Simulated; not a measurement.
# As4Sc4, a composed functional: a self-consistent calculation at fixed positions

Program: an electronic-structure code (development build), plane waves with its own PAW datasets. The cell is strained, with displaced atoms. It was generated, and needn't be a real material.

## Input

Lengths are in Å, energies in eV and positions fractional. Keys for the starting density, mixing and convergence are left out.

```yaml
crystal:
  lattice:
    - [-2.662603, 5.454057, 2.718615]
    - [2.728076, -2.667654, 5.383954]
    - [2.686918, 2.716648, 0.045076]
  atoms:
    - { symbol: As, position: [0.250218, 0.372962, 0.859876] }
    - { symbol: As, position: [0.250077, 0.885597, 0.375289] }
    - { symbol: As, position: [0.74296, 0.114579, 0.604765] }
    - { symbol: As, position: [0.766634, 0.609589, 0.125277] }
    - { symbol: Sc, position: [0.021637, 0.981679, 0.979874] }
    - { symbol: Sc, position: [0.967853, 0.521146, 0.528808] }
    - { symbol: Sc, position: [0.503258, 0.760921, 0.780052] }
    - { symbol: Sc, position: [0.498736, 0.246762, 0.207423] }
kpoints:
  mp_grid: { grid: [3, 3, 5], shift: [0.5, 0.5, 0.5] }
magnetization:
  spin_polarized: false
scf:
  occupations: { method: fermi_dirac, width: 0.0151 }
  lower_state_search: "off"
hamiltonian:
  pseudopotentials: { kind: paw }
  xc: { exchange: rpbe, correlation: pbe }
basis:
  ecutwfc: 420
```

## Result

- Free energy: -28017.9362 eV per cell, -3502.2420 eV per atom (its zero depends on the PAW datasets)
- Energy extrapolated to zero smearing: -28017.9357 eV per cell
- Valence electrons: 104
- k-points at the start of the run: 23
- Spin: not polarised

Electrons near each atom are the smooth valence density's integral over a sphere (radii in Å: As 1.40, Sc 1.40). The spheres may overlap, only waves up to 11 Å⁻¹ are summed, and the values aren't ionic charges.

| Atom | Electrons |
|---|---|
| As 1 | 14.23 |
| As 2 | 14.46 |
| As 3 | 14.31 |
| As 4 | 14.49 |
| Sc 5 | 9.68 |
| Sc 6 | 9.75 |
| Sc 7 | 9.60 |
| Sc 8 | 9.68 |

Long-wave Fourier components of the smooth valence density, as its integral over the cell times exp(-iG·r), in electrons:

| h k l | d, Å | Re | Im |
|---|---|---|---|
| 0 1 0 | 6.495 | 1.33 | 1.18 |
| 1 0 0 | 6.232 | 0.53 | 0.63 |
| 1 -1 0 | 4.953 | -1.38 | -7.16 |
| 1 1 0 | 4.147 | -2.69 | -0.35 |
| 1 0 1 | 3.676 | -0.53 | -1.68 |
| 0 0 1 | 3.629 | 1.61 | 2.02 |
| 0 1 1 | 3.263 | -2.68 | -0.83 |
| 1 -1 1 | 3.249 | -2.42 | -0.36 |
| 0 2 0 | 3.248 | 4.28 | 0.59 |
| 1 1 1 | 3.151 | -15.8 | -2.69 |
| 2 0 0 | 3.116 | -16.0 | 1.95 |
| 1 -2 0 | 3.113 | -16.1 | 4.04 |
| 0 1 -1 | 3.082 | -15.5 | 0.56 |
| 2 -1 0 | 3.025 | 2.07 | -9.00 |

This state isn't known to be the ground state.
